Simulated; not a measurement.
# ErSnCu, r2SCAN +U: a self-consistent calculation at fixed positions

Program: an electronic-structure code (development build), plane waves with its own PAW datasets. The cell is a known structure type with other elements put in, then strained and with its atoms displaced. It was generated, and needn't be a real material.

## Input

Lengths are in Å, energies in eV and positions fractional. Keys for the starting density, mixing and convergence are left out.

```yaml
crystal:
  lattice:
    - [-0.008913, 3.31443, 3.467583]
    - [3.254375, 0.07891, 3.37976]
    - [3.323169, 3.295402, 0.010116]
  atoms:
    - { symbol: Er, position: [0.487951, 0.505563, 0.512347] }
    - { symbol: Sn, position: [0.243296, 0.238792, 0.252561] }
    - { symbol: Cu, position: [0.999351, 0.99956, 0.008093] }
kpoints:
  mp_grid: { grid: [5, 5, 5], shift: [0.0, 0.5, 0.5] }
magnetization:
  spin_polarized: true
scf:
  occupations: { method: fermi_dirac }
hamiltonian:
  pseudopotentials: { kind: paw }
  xc: r2scan
  hubbard:
    projectors: atomic
    sites:
      - { species: Cu, l: d, u_eff: 2.09 }
      - { species: Er, l: f, u_eff: 5.76 }
basis:
  ecutwfc: 500
```

## Result

- Free energy: -24769.7719 eV per cell, -8256.5906 eV per atom (its zero depends on the PAW datasets)
- Energy extrapolated to zero smearing: -24769.7701 eV per cell
- Valence electrons: 55
- k-points at the start of the run: 63
- Spin: collinear
- Total spin moment of the cell: about 3.0 μB

Electrons near each atom are the smooth valence density's integral over a sphere (radii in Å: Er 1.40, Sn 1.40, Cu 1.40). The spheres may overlap, only waves up to 11 Å⁻¹ are summed, and the values aren't ionic charges. The spin moments are the program's own, from other spheres that don't overlap.

| Atom | Electrons | Spin moment, μB |
|---|---|---|
| Er 1 | 19.80 | 3.03 |
| Sn 2 | 12.56 | -0.01 |
| Cu 3 | 18.33 | -0.02 |

Long-wave Fourier components of the smooth valence density, as its integral over the cell times exp(-iG·r), in electrons:

| h k l | d, Å | Re | Im |
|---|---|---|---|
| 1 0 0 | 3.880 | 0.07 | -11.1 |
| 1 1 1 | 3.869 | -1.36 | 9.80 |
| 0 0 1 | 3.853 | -0.50 | -9.45 |
| 0 1 0 | 3.748 | 0.42 | -9.06 |
| 1 1 0 | 3.417 | 21.8 | -0.30 |
| 0 1 1 | 3.292 | 21.4 | -2.92 |
| 1 0 1 | 3.264 | 21.4 | -0.96 |
| 1 0 -1 | 2.399 | 31.4 | 2.93 |
| 2 1 1 | 2.396 | 31.5 | 0.84 |
| 1 2 1 | 2.343 | 30.8 | -0.31 |
| 1 1 2 | 2.340 | 30.7 | -2.05 |
| 0 1 -1 | 2.326 | 30.6 | 1.74 |
| 1 -1 0 | 2.296 | 30.3 | 1.10 |
| 2 1 0 | 2.072 | 0.40 | 4.18 |

This state isn't known to be the ground state. An open f shell has many self-consistent states, and a run often ends in a higher one.
